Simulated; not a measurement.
# Si2I2PrC, PBE: a self-consistent calculation at fixed positions

Program: an electronic-structure code (development build), plane waves with its own PAW datasets. The cell is a known structure type with other elements put in, then strained and with its atoms displaced. It was generated, and needn't be a real material.

## Input

Lengths are in Å, energies in eV and positions fractional. Keys for the starting density, mixing and convergence are left out.

```yaml
crystal:
  lattice:
    - [4.834932, 0.000481, 0.036297]
    - [0.000481, 4.769372, 0.004367]
    - [0.046594, 0.005606, 6.044148]
  atoms:
    - { symbol: Si, position: [0.477303, 0.521743, 0.234112] }
    - { symbol: Si, position: [0.507907, 0.47318, 0.715195] }
    - { symbol: I, position: [0.960225, 0.455898, 0.001683] }
    - { symbol: I, position: [0.501463, 0.013182, 0.006091] }
    - { symbol: Pr, position: [0.995946, 0.007362, 0.491145] }
    - { symbol: C, position: [0.013335, 0.022977, 0.005773] }
kpoints:
  mp_grid: { grid: [4, 4, 3], shift: [0.5, 0.0, 0.0] }
magnetization:
  spin_polarized: false
scf:
  occupations: { method: fermi_dirac }
  lower_state_search: "off"
hamiltonian:
  pseudopotentials: { kind: paw }
  xc: pbe
basis:
  ecutwfc: 420
```

## Result

- Free energy: -23474.8508 eV per cell, -3912.4751 eV per atom (its zero depends on the PAW datasets)
- Energy extrapolated to zero smearing: -23474.5372 eV per cell
- Valence electrons: 59
- k-points at the start of the run: 24
- Spin: not polarised

Electrons near each atom are the smooth valence density's integral over a sphere (radii in Å: Si 1.40, I 1.40, Pr 1.40, C 1.06). The spheres may overlap, only waves up to 11 Å⁻¹ are summed, and the values aren't ionic charges.

| Atom | Electrons |
|---|---|
| Si 1 | 3.13 |
| Si 2 | 3.02 |
| I 3 | 15.25 |
| I 4 | 15.16 |
| Pr 5 | 10.28 |
| C 6 | 3.61 |

Long-wave Fourier components of the smooth valence density, as its integral over the cell times exp(-iG·r), in electrons:

| h k l | d, Å | Re | Im |
|---|---|---|---|
| 0 0 1 | 6.044 | 22.2 | -1.42 |
| 1 0 0 | 4.835 | 6.89 | 3.18 |
| 0 1 0 | 4.769 | 7.74 | -5.71 |
| 1 0 1 | 3.804 | -4.86 | 2.37 |
| 1 0 -1 | 3.748 | -4.18 | 2.74 |
| 0 1 1 | 3.747 | -3.32 | -4.95 |
| 0 1 -1 | 3.741 | -4.16 | -3.30 |
| 1 1 0 | 3.396 | -8.56 | -5.05 |
| 1 -1 0 | 3.395 | -10.1 | 0.20 |
| 0 0 2 | 3.022 | 26.0 | -1.22 |
| 1 1 1 | 2.976 | -22.0 | -4.44 |
| 1 -1 1 | 2.972 | -22.7 | -0.60 |
| 1 -1 -1 | 2.948 | -23.5 | -0.73 |
| 1 1 -1 | 2.945 | -21.5 | -4.48 |

This state isn't known to be the ground state.
